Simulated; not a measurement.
# B4Rh4Eu2, PBE: a self-consistent calculation at fixed positions

Program: an electronic-structure code (development build), plane waves with its own PAW datasets. The cell is a known structure type with other elements put in, then strained and with its atoms displaced. It was generated, and needn't be a real material.

## Input

Lengths are in Å, energies in eV and positions fractional. Keys for the starting density, mixing and convergence are left out.

```yaml
crystal:
  lattice:
    - [-0.056603, 4.830132, 3.026641]
    - [-0.042122, -4.904475, 3.14374]
    - [5.593996, 0.028781, -3.17529]
  atoms:
    - { symbol: B, position: [0.284868, 0.646236, 0.993692] }
    - { symbol: B, position: [0.683012, 0.358577, 0.035255] }
    - { symbol: B, position: [0.396405, 0.538984, 0.466098] }
    - { symbol: B, position: [0.070622, 0.926565, 0.4716] }
    - { symbol: Rh, position: [0.35918, 0.36166, 0.754141] }
    - { symbol: Rh, position: [0.692794, 0.623402, 0.305437] }
    - { symbol: Rh, position: [0.416513, 0.895685, 0.771606] }
    - { symbol: Rh, position: [0.128231, 0.6225, 0.196367] }
    - { symbol: Eu, position: [0.998052, 0.007762, 0.002489] }
    - { symbol: Eu, position: [0.723306, 0.178741, 0.417015] }
kpoints:
  mp_grid: { grid: [4, 4, 3], shift: [0.5, 0.0, 0.5] }
magnetization:
  spin_polarized: false
scf:
  occupations: { method: fermi_dirac }
  lower_state_search: "off"
hamiltonian:
  pseudopotentials: { kind: paw }
  xc: pbe
basis:
  ecutwfc: 420
```

## Result

- Free energy: -43757.7217 eV per cell, -4375.7722 eV per atom (its zero depends on the PAW datasets)
- Energy extrapolated to zero smearing: -43756.8323 eV per cell
- Valence electrons: 114
- k-points at the start of the run: 24
- Spin: not polarised

Electrons near each atom are the smooth valence density's integral over a sphere (radii in Å: B 1.15, Rh 1.40, Eu 1.40). The spheres may overlap, only waves up to 11 Å⁻¹ are summed, and the values aren't ionic charges.

| Atom | Electrons |
|---|---|
| B 1 | 3.19 |
| B 2 | 3.04 |
| B 3 | 2.57 |
| B 4 | 3.04 |
| Rh 5 | 16.33 |
| Rh 6 | 16.81 |
| Rh 7 | 16.19 |
| Rh 8 | 16.80 |
| Eu 9 | 14.68 |
| Eu 10 | 14.70 |

Long-wave Fourier components of the smooth valence density, as its integral over the cell times exp(-iG·r), in electrons:

| h k l | d, Å | Re | Im |
|---|---|---|---|
| 0 0 1 | 5.543 | 4.13 | -6.89 |
| 1 -1 0 | 4.866 | -0.41 | 0.76 |
| 0 1 -1 | 4.805 | -7.64 | -9.30 |
| 1 0 -1 | 4.725 | -10.7 | 6.30 |
| 0 1 0 | 4.711 | -2.15 | 6.50 |
| 1 0 0 | 4.622 | -6.43 | -4.19 |
| 1 -1 -1 | 3.663 | 12.2 | -6.26 |
| 1 -1 1 | 3.650 | 1.98 | 6.29 |
| 1 1 -1 | 3.083 | 0.72 | 7.31 |
| 0 1 -2 | 3.062 | 15.7 | -19.1 |
| 1 0 -2 | 3.045 | 38.0 | 26.9 |
| 0 1 1 | 2.989 | 16.8 | 20.6 |
| 1 0 1 | 2.962 | 32.4 | -32.1 |
| 1 -2 1 | 2.814 | 6.17 | 4.73 |

This state isn't known to be the ground state.
